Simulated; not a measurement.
# Ag4Na, HSE06: a self-consistent calculation at fixed positions

Program: an electronic-structure code (development build), plane waves with its own PAW datasets. The cell is a crystal's, with a point defect. It was generated, and needn't be a real material.

## Input

Lengths are in Å, energies in eV and positions fractional. Keys for the starting density, mixing and convergence are left out.

```yaml
crystal:
  lattice:
    - [-0.064875, 4.19916, 4.114994]
    - [4.050497, 0.020832, 4.029287]
    - [4.035625, 4.09858, 0.035705]
  atoms:
    - { symbol: Ag, position: [0.618328, 0.62197, 0.642913] }
    - { symbol: Ag, position: [0.127494, 0.634564, 0.605049] }
    - { symbol: Ag, position: [0.637435, 0.616072, 0.148396] }
    - { symbol: Ag, position: [0.61784, 0.122132, 0.637745] }
    - { symbol: Na, position: [0.998022, 0.994447, 0.009863] }
kpoints:
  mp_grid: { grid: [2, 2, 2], shift: [0, 0, 0] }
magnetization:
  spin_polarized: false
scf:
  occupations: { method: fermi_dirac, width: 0.0176 }
hamiltonian:
  pseudopotentials: { kind: paw }
  xc: hse06
basis:
  ecutwfc: 420
```

## Result

The hybrid ran on the mesh above. Its free energy and density were then corrected to a 4×4×4 mesh, by adding the change that a PBE run showed between the two meshes.

- Free energy: -31860.8575 eV per cell, -6372.1715 eV per atom (its zero depends on the PAW datasets)
- Valence electrons: 85
- k-points at the start of the run: 8
- Spin: not polarised

Electrons near each atom are the smooth valence density's integral over a sphere (radii in Å: Ag 1.40, Na 1.40). The spheres may overlap, only waves up to 11 Å⁻¹ are summed, and the values aren't ionic charges.

| Atom | Electrons |
|---|---|
| Ag 1 | 17.99 |
| Ag 2 | 17.98 |
| Ag 3 | 18.02 |
| Ag 4 | 18.01 |
| Na 5 | 8.20 |

Long-wave Fourier components of the smooth valence density, as its integral over the cell times exp(-iG·r), in electrons:

| h k l | d, Å | Re | Im |
|---|---|---|---|
| 1 0 0 | 4.818 | -15.2 | 22.4 |
| 1 1 1 | 4.717 | -15.7 | -21.5 |
| 0 1 0 | 4.685 | -14.8 | 22.7 |
| 0 0 1 | 4.664 | -15.6 | 20.9 |
| 1 0 1 | 4.136 | 7.46 | -0.81 |
| 0 1 1 | 4.075 | 9.20 | -0.20 |
| 1 1 0 | 4.053 | 8.06 | 0.32 |
| 2 1 1 | 2.938 | 6.27 | -3.01 |
| 1 -1 0 | 2.931 | 6.54 | -2.40 |
| 1 0 -1 | 2.891 | 6.48 | 4.76 |
| 1 1 2 | 2.876 | 7.09 | 6.23 |
| 1 2 1 | 2.857 | 6.54 | -0.99 |
| 0 1 -1 | 2.853 | 6.50 | -3.64 |
| 2 0 1 | 2.523 | 19.1 | 18.5 |

This state isn't known to be the ground state.
